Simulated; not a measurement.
# Zr4Zn8, a composed functional: a self-consistent calculation at fixed positions

Program: an electronic-structure code (development build), plane waves with its own PAW datasets. The cell is a known structure type with other elements put in, then strained and with its atoms displaced. It was generated, and needn't be a real material.

## Input

Lengths are in Å, energies in eV and positions fractional. Keys for the starting density, mixing and convergence are left out.

```yaml
crystal:
  lattice:
    - [2.845114, 4.963094, -0.047043]
    - [-2.869162, 4.976978, -0.074258]
    - [0.043258, -0.11132, 9.239857]
  atoms:
    - { symbol: Zr, position: [0.326471, 0.326813, 0.04797] }
    - { symbol: Zr, position: [0.678231, 0.659092, 0.558692] }
    - { symbol: Zr, position: [0.328355, 0.340491, 0.448423] }
    - { symbol: Zr, position: [0.675972, 0.674121, 0.942877] }
    - { symbol: Zn, position: [9.5e-05, 0.000366, 0.995396] }
    - { symbol: Zn, position: [0.001089, 0.99341, 0.499417] }
    - { symbol: Zn, position: [0.836362, 0.835633, 0.254044] }
    - { symbol: Zn, position: [0.157782, 0.682011, 0.748468] }
    - { symbol: Zn, position: [0.329407, 0.835526, 0.248312] }
    - { symbol: Zn, position: [0.160105, 0.162088, 0.747411] }
    - { symbol: Zn, position: [0.845141, 0.316821, 0.245144] }
    - { symbol: Zn, position: [0.67801, 0.158016, 0.749095] }
kpoints:
  mp_grid: { grid: [4, 4, 2], shift: [0.0, 0.0, 0.0] }
magnetization:
  spin_polarized: false
scf:
  occupations: { method: fermi_dirac }
  lower_state_search: "off"
hamiltonian:
  pseudopotentials: { kind: paw }
  xc: { exchange: rpbe, correlation: pbe }
basis:
  ecutwfc: 420
```

## Result

- Free energy: -43358.4100 eV per cell, -3613.2008 eV per atom (its zero depends on the PAW datasets)
- Energy extrapolated to zero smearing: -43358.1303 eV per cell
- Valence electrons: 144
- k-points at the start of the run: 20
- Spin: not polarised

Electrons near each atom are the smooth valence density's integral over a sphere (radii in Å: Zr 1.40, Zn 1.40). The spheres may overlap, only waves up to 11 Å⁻¹ are summed, and the values aren't ionic charges.

| Atom | Electrons |
|---|---|
| Zr 1 | 9.70 |
| Zr 2 | 9.69 |
| Zr 3 | 9.70 |
| Zr 4 | 9.70 |
| Zn 5 | 11.08 |
| Zn 6 | 11.07 |
| Zn 7 | 11.03 |
| Zn 8 | 11.08 |
| Zn 9 | 11.01 |
| Zn 10 | 11.06 |
| Zn 11 | 11.03 |
| Zn 12 | 11.06 |

Long-wave Fourier components of the smooth valence density, as the integral over the cell of the density times exp(-iG·r), in electrons:

| h k l | d, Å | Re | Im |
|---|---|---|---|
| 0 0 1 | 9.238 | -0.07 | 1.36 |
| 1 1 0 | 4.969 | 13.5 | 0.34 |
| 0 1 0 | 4.964 | 16.0 | 0.70 |
| 1 0 0 | 4.944 | 17.4 | 0.40 |
| 0 0 2 | 4.619 | -13.8 | -0.11 |
| 1 1 -1 | 4.421 | 6.16 | -1.12 |
| 0 1 -1 | 4.410 | -5.39 | -1.00 |
| 1 0 -1 | 4.366 | -6.25 | -0.42 |
| 1 0 1 | 4.351 | 5.87 | 0.54 |
| 0 1 1 | 4.336 | 7.25 | -0.48 |
| 1 1 1 | 4.332 | -8.00 | -0.83 |
| 1 1 -2 | 3.425 | -2.11 | 1.48 |
| 0 1 -2 | 3.416 | -2.84 | -1.44 |
| 1 0 -2 | 3.382 | -2.44 | -1.11 |

This state isn't known to be the ground state.
